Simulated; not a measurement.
# O2Na5HgNi, a composed functional: a self-consistent calculation at fixed positions

Program: an electronic-structure code (development build), plane waves with its own PAW datasets. The cell is a known structure type with other elements put in, at an estimated volume. It was generated, and needn't be a real material.

## Input

Lengths are in Å, energies in eV and positions fractional. Keys for the starting density, mixing and convergence are left out.

```yaml
crystal:
  lattice:
    - [4.562773, 0.0, 0.0]
    - [0.0, 4.562773, 0.0]
    - [0.0, 0.0, 8.107425]
  atoms:
    - { symbol: O, position: [0.0, 0.0, 0.2191] }
    - { symbol: O, position: [0.0, 0.0, 0.7809] }
    - { symbol: Na, position: [0.0, 0.5, 0.2575] }
    - { symbol: Na, position: [0.5, 0.0, 0.2575] }
    - { symbol: Na, position: [0.0, 0.5, 0.7425] }
    - { symbol: Na, position: [0.5, 0.0, 0.7425] }
    - { symbol: Hg, position: [0.5, 0.5, 0.5] }
    - { symbol: Na, position: [0.0, 0.0, 0.5] }
    - { symbol: Ni, position: [0.0, 0.0, 0.0] }
kpoints:
  mp_grid: { grid: [3, 3, 1], shift: [0, 0, 0] }
magnetization:
  spin_polarized: false
scf:
  occupations: { method: gaussian, width: 0.2243 }
hamiltonian:
  pseudopotentials: { kind: paw }
  xc:
    exchange: pbe
    correlation: pbe
    exx: { coeff: 0.275, omega: 0.126 }
basis:
  ecutwfc: 420
```

## Result

The hybrid ran on the mesh above. Its free energy and density were then corrected to a 4×4×3 mesh, by adding the change that a PBE run showed between the two meshes.

- Free energy: -28222.0271 eV per cell, -3135.7808 eV per atom (its zero depends on the PAW datasets)
- Valence electrons: 95
- k-points at the start of the run: 3
- Spin: not polarised

Electrons near each atom are the smooth valence density's integral over a sphere (radii in Å: O 0.95, Na 1.40, Hg 1.40, Ni 1.38). The spheres may overlap, only waves up to 11 Å⁻¹ are summed, and the values aren't ionic charges.

| Atom | Electrons |
|---|---|
| O 1 | 5.71 |
| O 2 | 5.71 |
| Na 3 | 8.44 |
| Na 4 | 8.44 |
| Na 5 | 8.44 |
| Na 6 | 8.44 |
| Hg 7 | 18.65 |
| Na 8 | 8.49 |
| Ni 9 | 18.28 |

Long-wave Fourier components of the smooth valence density, as its integral over the cell times exp(-iG·r), in electrons:

| h k l | d, Å | Re | Im |
|---|---|---|---|
| 0 0 1 | 8.107 | -9.09 | 0.00 |
| 0 1 0 | 4.563 | 18.5 | 0.00 |
| 1 0 0 | 4.563 | 18.5 | 0.00 |
| 0 0 2 | 4.054 | -1.26 | 0.00 |
| 0 1 1 | 3.976 | 24.9 | 0.00 |
| 0 1 -1 | 3.976 | 24.9 | 0.00 |
| 1 0 1 | 3.976 | 24.9 | 0.00 |
| 1 0 -1 | 3.976 | 24.9 | 0.00 |
| 1 1 0 | 3.226 | 16.2 | 0.00 |
| 1 -1 0 | 3.226 | 16.2 | 0.00 |
| 0 1 2 | 3.030 | -0.97 | 0.00 |
| 0 1 -2 | 3.030 | -0.97 | 0.00 |
| 1 0 2 | 3.030 | -0.97 | 0.00 |
| 1 0 -2 | 3.030 | -0.97 | 0.00 |

This state isn't known to be the ground state.
